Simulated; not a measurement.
# Si2HoCr2, r2SCAN +U: a self-consistent calculation at fixed positions

Program: an electronic-structure code (development build), plane waves with its own PAW datasets. The cell matches entry 1521632 of the Crystallography Open Database, at 0.984 times its volume per atom.

## Input

Lengths are in Å, energies in eV and positions fractional. Keys for the starting density, mixing and convergence are left out.

```yaml
crystal:
  lattice:
    - [-1.93636374, 1.93636374, 5.27500526]
    - [1.93636374, -1.93636374, 5.27500526]
    - [1.93636374, 1.93636374, -5.27500526]
  atoms:
    - { symbol: Si, position: [0.3861, 0.3861, 0.0], spin: 0.0 }
    - { symbol: Si, position: [0.6139, 0.6139, 0.0], spin: 0.0 }
    - { symbol: Ho, position: [0.0, 0.0, 0.0], spin: 4.0 }
    - { symbol: Cr, position: [0.75, 0.25, 0.5], spin: 3.0 }
    - { symbol: Cr, position: [0.25, 0.75, 0.5], spin: 3.0 }
kpoints:
  mp_grid: { grid: [5, 5, 7], shift: [0.0, 0.0, 0.5] }
magnetization:
  spin_polarized: true
scf:
  occupations: { method: fermi_dirac, width: 0.0115 }
hamiltonian:
  pseudopotentials: { kind: paw }
  xc: r2scan
  hubbard:
    projectors: all-electron-ortho-atomic
    sites:
      - { species: Cr, l: d, u_eff: 1.22 }
      - { species: Ho, l: f, u_eff: 6.57 }
basis:
  ecutwfc: 500
```

## Result

- Free energy: -19376.2886 eV per cell, -3875.2577 eV per atom (its zero depends on the PAW datasets)
- Energy extrapolated to zero smearing: -19376.2881 eV per cell
- Valence electrons: 57
- k-points at the start of the run: 88 (the crystal's symmetry wasn't imposed)
- Spin: collinear
- Total spin moment of the cell: about 4.0 μB

Electrons near each atom are the smooth valence density's integral over a sphere (radii in Å: Si 1.40, Ho 1.40, Cr 1.40). The spheres may overlap, only waves up to 11 Å⁻¹ are summed, and the values aren't ionic charges. The spin moments are the program's own, from other spheres that don't overlap.

| Atom | Electrons | Spin moment, μB |
|---|---|---|
| Si 1 | 3.86 | -0.02 |
| Si 2 | 3.86 | -0.01 |
| Ho 3 | 18.84 | 4.06 |
| Cr 4 | 13.64 | 2.97 |
| Cr 5 | 13.64 | -3.03 |

Long-wave Fourier components of the smooth valence density, as its integral over the cell times exp(-iG·r), in electrons:

| h k l | d, Å | Re | Im |
|---|---|---|---|
| 1 1 -1 | 5.275 | -5.82 | 0.00 |
| 0 1 0 | 3.635 | 12.5 | 0.00 |
| 0 1 -1 | 3.635 | 12.5 | 0.00 |
| 1 0 0 | 3.635 | 12.5 | 0.00 |
| 1 0 -1 | 3.635 | 12.5 | 0.00 |
| 0 0 1 | 2.738 | -3.52 | 0.00 |
| 1 -1 0 | 2.738 | -3.51 | 0.00 |
| 2 2 -2 | 2.638 | 27.8 | 0.00 |
| 1 2 -2 | 2.603 | 12.8 | 0.00 |
| 1 2 -1 | 2.603 | 12.8 | -0.01 |
| 2 1 -2 | 2.603 | 12.8 | 0.00 |
| 2 1 -1 | 2.603 | 12.8 | 0.00 |
| 0 2 -1 | 2.430 | 27.4 | 0.00 |
| 1 1 0 | 2.430 | 27.4 | 0.00 |

This state isn't known to be the ground state. An open f shell has many self-consistent states, and a run often ends in a higher one.
